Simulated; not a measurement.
# Rh8Sn4V4, PBE: a self-consistent calculation at fixed positions

Program: an electronic-structure code (development build), plane waves with its own PAW datasets. The cell is strained, with displaced atoms. It was generated, and needn't be a real material.

## Input

Lengths are in Å, energies in eV and positions fractional. Keys for the starting density, mixing and convergence are left out.

```yaml
crystal:
  lattice:
    - [5.837181, -0.036975, -0.115759]
    - [-0.036975, 5.768919, 0.00156]
    - [-0.14691, 0.00198, 7.245461]
  atoms:
    - { symbol: Rh, position: [0.019276, 0.475215, 0.997376] }
    - { symbol: Rh, position: [0.01088, 0.534327, 0.524292] }
    - { symbol: Rh, position: [0.509307, 0.000199, 0.018145] }
    - { symbol: Rh, position: [0.467196, 0.001711, 0.504939] }
    - { symbol: Sn, position: [0.281769, 0.182954, 0.269721] }
    - { symbol: Sn, position: [0.208024, 0.766517, 0.759085] }
    - { symbol: Sn, position: [0.715054, 0.757276, 0.259987] }
    - { symbol: Sn, position: [0.763228, 0.26235, 0.743233] }
    - { symbol: V, position: [0.237978, 0.224, 0.756205] }
    - { symbol: V, position: [0.279337, 0.75332, 0.230644] }
    - { symbol: V, position: [0.76156, 0.718553, 0.754022] }
    - { symbol: V, position: [0.725538, 0.220158, 0.236216] }
    - { symbol: Rh, position: [0.979726, 0.029076, 0.993592] }
    - { symbol: Rh, position: [0.518688, 0.49944, 0.512184] }
    - { symbol: Rh, position: [0.492515, 0.52624, 0.992267] }
    - { symbol: Rh, position: [0.990403, 0.939502, 0.447261] }
kpoints:
  mp_grid: { grid: [3, 3, 3], shift: [0.0, 0.0, 0.5] }
magnetization:
  spin_polarized: false
scf:
  occupations: { method: fermi_dirac, width: 0.0214 }
  lower_state_search: "off"
hamiltonian:
  pseudopotentials: { kind: paw }
  xc: pbe
basis:
  ecutwfc: 420
```

## Result

- Free energy: -86968.8397 eV per cell, -5435.5525 eV per atom (its zero depends on the PAW datasets)
- Energy extrapolated to zero smearing: -86968.8238 eV per cell
- Valence electrons: 244
- k-points at the start of the run: 14
- Spin: not polarised

Electrons near each atom are the smooth valence density's integral over a sphere (radii in Å: Rh 1.40, Sn 1.40, V 1.40). The spheres may overlap, only waves up to 11 Å⁻¹ are summed, and the values aren't ionic charges.

| Atom | Electrons |
|---|---|
| Rh 1 | 16.41 |
| Rh 2 | 16.58 |
| Rh 3 | 16.66 |
| Rh 4 | 16.67 |
| Sn 5 | 12.92 |
| Sn 6 | 12.75 |
| Sn 7 | 12.89 |
| Sn 8 | 12.64 |
| V 9 | 12.23 |
| V 10 | 12.49 |
| V 11 | 12.36 |
| V 12 | 12.37 |
| Rh 13 | 16.54 |
| Rh 14 | 16.40 |
| Rh 15 | 16.42 |
| Rh 16 | 16.74 |

Long-wave Fourier components of the smooth valence density, as its integral over the cell times exp(-iG·r), in electrons:

| h k l | d, Å | Re | Im |
|---|---|---|---|
| 0 0 1 | 7.241 | 2.00 | -0.96 |
| 1 0 0 | 5.833 | -2.81 | -0.80 |
| 0 1 0 | 5.769 | 7.04 | 7.05 |
| 1 0 -1 | 4.634 | 0.46 | -10.5 |
| 0 1 1 | 4.512 | 3.38 | -23.9 |
| 0 1 -1 | 4.511 | -1.57 | 7.76 |
| 1 0 1 | 4.456 | 0.87 | 11.7 |
| 1 -1 0 | 4.128 | -2.58 | -7.86 |
| 1 1 0 | 4.076 | -0.92 | -3.03 |
| 1 -1 -1 | 3.631 | -6.98 | 21.2 |
| 0 0 2 | 3.621 | 20.0 | 2.15 |
| 1 1 -1 | 3.595 | 1.63 | -3.94 |
| 1 -1 1 | 3.543 | 2.05 | 19.6 |
| 1 1 1 | 3.510 | 6.58 | -8.01 |

This state isn't known to be the ground state.
